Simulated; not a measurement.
# Sc4Sn7Ge, PBE: a self-consistent calculation at fixed positions

Program: an electronic-structure code (development build), plane waves with its own PAW datasets. The cell is a crystal's, with a point defect. It was generated, and needn't be a real material.

## Input

Lengths are in Å, energies in eV and positions fractional. Keys for the starting density, mixing and convergence are left out.

```yaml
crystal:
  lattice:
    - [-0.006603, 4.225567, -0.023176]
    - [4.208471, -0.006603, -0.015677]
    - [2.158411, 2.194451, -15.542011]
  atoms:
    - { symbol: Sc, position: [0.429881, 0.177267, 0.60455] }
    - { symbol: Sc, position: [0.212448, 0.450924, 0.097589] }
    - { symbol: Sc, position: [0.545214, 0.783539, 0.402039] }
    - { symbol: Sc, position: [0.786741, 0.53369, 0.895824] }
    - { symbol: Sn, position: [0.285938, 0.015245, 0.933405] }
    - { symbol: Sn, position: [0.022256, 0.287322, 0.432871] }
    - { symbol: Sn, position: [0.682487, 0.993962, 0.067901] }
    - { symbol: Sn, position: [0.962235, 0.753727, 0.561829] }
    - { symbol: Ge, position: [0.643425, 0.415033, 0.249223] }
    - { symbol: Sn, position: [0.414784, 0.588573, 0.741538] }
    - { symbol: Sn, position: [0.877576, 0.149756, 0.751251] }
    - { symbol: Sn, position: [0.101654, 0.820035, 0.254385] }
kpoints:
  mp_grid: { grid: [4, 4, 2], shift: [0.5, 0.5, 0.5] }
magnetization:
  spin_polarized: false
scf:
  occupations: { method: fermi_dirac }
  lower_state_search: "off"
hamiltonian:
  pseudopotentials: { kind: paw }
  xc: pbe
basis:
  ecutwfc: 420
```

## Result

- Free energy: -55012.2331 eV per cell, -4584.3528 eV per atom (its zero depends on the PAW datasets)
- Energy extrapolated to zero smearing: -55012.1409 eV per cell
- Valence electrons: 156
- k-points at the start of the run: 16
- Spin: not polarised

Electrons near each atom are the smooth valence density's integral over a sphere (radii in Å: Sc 1.40, Sn 1.40, Ge 1.40). The spheres may overlap, only waves up to 11 Å⁻¹ are summed, and the values aren't ionic charges.

| Atom | Electrons |
|---|---|
| Sc 1 | 9.56 |
| Sc 2 | 9.50 |
| Sc 3 | 9.51 |
| Sc 4 | 9.52 |
| Sn 5 | 12.34 |
| Sn 6 | 12.36 |
| Sn 7 | 12.34 |
| Sn 8 | 12.38 |
| Ge 9 | 12.85 |
| Sn 10 | 12.40 |
| Sn 11 | 12.38 |
| Sn 12 | 12.30 |

Long-wave Fourier components of the smooth valence density, as its integral over the cell times exp(-iG·r), in electrons:

| h k l | d, Å | Re | Im |
|---|---|---|---|
| 0 0 1 | 15.522 | -1.08 | 0.08 |
| 0 0 2 | 7.761 | -4.98 | -0.13 |
| 0 0 3 | 5.174 | 1.32 | -0.33 |
| 1 0 1 | 4.193 | -7.87 | -2.50 |
| 1 0 0 | 4.181 | 2.20 | 3.82 |
| 0 1 1 | 4.174 | 9.91 | 1.56 |
| 0 1 0 | 4.166 | 0.17 | 0.24 |
| 1 0 2 | 3.927 | 3.35 | -1.78 |
| 0 1 2 | 3.909 | 14.4 | -2.75 |
| 1 0 -1 | 3.897 | -10.6 | 1.72 |
| 0 1 -1 | 3.888 | -0.81 | -7.25 |
| 0 0 4 | 3.880 | 11.8 | 0.88 |
| 1 0 3 | 3.511 | -10.1 | 0.00 |
| 0 1 3 | 3.496 | -1.14 | 0.91 |

This state isn't known to be the ground state.
